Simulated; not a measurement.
# Er2BaNiO5, r2SCAN: a self-consistent calculation at fixed positions

Program: an electronic-structure code (development build), plane waves with its own PAW datasets. The cell matches entry 1546945 of the Crystallography Open Database, at 1.015 times its volume per atom.

## Input

Lengths are in Å, energies in eV and positions fractional. Keys for the starting density, mixing and convergence are left out.

```yaml
crystal:
  lattice:
    - [-1.88305718, 2.88313293, 5.67027868]
    - [1.88305718, -2.88313293, 5.67027868]
    - [1.88305718, 2.88313293, -5.67027868]
  atoms:
    - { symbol: Er, position: [0.2031, 0.2031, 0.0], spin: 3.0 }
    - { symbol: Er, position: [0.7969, 0.7969, 0.0], spin: 3.0 }
    - { symbol: Ba, position: [0.5, 0.0, 0.5] }
    - { symbol: Ni, position: [0.0, 0.5, 0.5], spin: 2.0 }
    - { symbol: O, position: [0.3897, 0.6507, 0.739] }
    - { symbol: O, position: [0.9117, 0.6507, 0.261] }
    - { symbol: O, position: [0.6103, 0.3493, 0.261] }
    - { symbol: O, position: [0.0883, 0.3493, 0.739] }
    - { symbol: O, position: [0.0, 0.0, 0.0] }
kpoints:
  mp_grid: { grid: [4, 5, 6], shift: [0.5, 0.5, 0.5] }
magnetization:
  spin_polarized: true
scf:
  occupations: { method: fermi_dirac }
hamiltonian:
  pseudopotentials: { kind: paw }
  xc: r2scan
basis:
  ecutwfc: 500
```

## Result

- Free energy: -38866.0359 eV per cell, -4318.4484 eV per atom (its zero depends on the PAW datasets)
- Energy extrapolated to zero smearing: -38866.0354 eV per cell
- Valence electrons: 102
- k-points at the start of the run: 60 (the crystal's symmetry wasn't imposed)
- Spin: collinear
- Total spin moment of the cell: about 8.0 μB

Electrons near each atom are the smooth valence density's integral over a sphere (radii in Å: Er 1.40, Ba 1.40, Ni 1.38, O 0.95). The spheres may overlap, only waves up to 11 Å⁻¹ are summed, and the values aren't ionic charges. The spin moments are the program's own, from other spheres that don't overlap.

| Atom | Electrons | Spin moment, μB |
|---|---|---|
| Er 1 | 19.96 | 2.96 |
| Er 2 | 19.96 | 2.96 |
| Ba 3 | 7.34 | 0.00 |
| Ni 4 | 17.93 | 1.58 |
| O 5 | 5.71 | 0.07 |
| O 6 | 5.71 | 0.07 |
| O 7 | 5.71 | 0.07 |
| O 8 | 5.71 | 0.07 |
| O 9 | 5.84 | 0.08 |

Long-wave Fourier components of the smooth valence density, as its integral over the cell times exp(-iG·r), in electrons:

| h k l | d, Å | Re | Im |
|---|---|---|---|
| 1 1 -1 | 5.670 | -9.65 | 0.00 |
| 1 0 0 | 5.140 | 26.7 | 0.00 |
| 0 1 -1 | 5.140 | 26.7 | 0.00 |
| 0 1 0 | 3.574 | -7.46 | 0.00 |
| 1 0 -1 | 3.574 | -7.46 | 0.00 |
| 1 2 -2 | 3.161 | -9.54 | 0.00 |
| 2 1 -1 | 3.161 | -9.54 | 0.00 |
| 0 0 1 | 3.153 | 15.8 | 0.00 |
| 1 -1 0 | 3.153 | 15.8 | 0.00 |
| 1 -1 1 | 2.883 | 31.1 | 0.00 |
| 2 2 -2 | 2.835 | 17.1 | 0.00 |
| 0 2 -1 | 2.756 | -33.8 | 0.00 |
| 1 1 0 | 2.756 | -33.8 | 0.00 |
| 1 1 -2 | 2.756 | -33.8 | 0.00 |

This state isn't known to be the ground state. An open f shell has many self-consistent states, and a run often ends in a higher one.
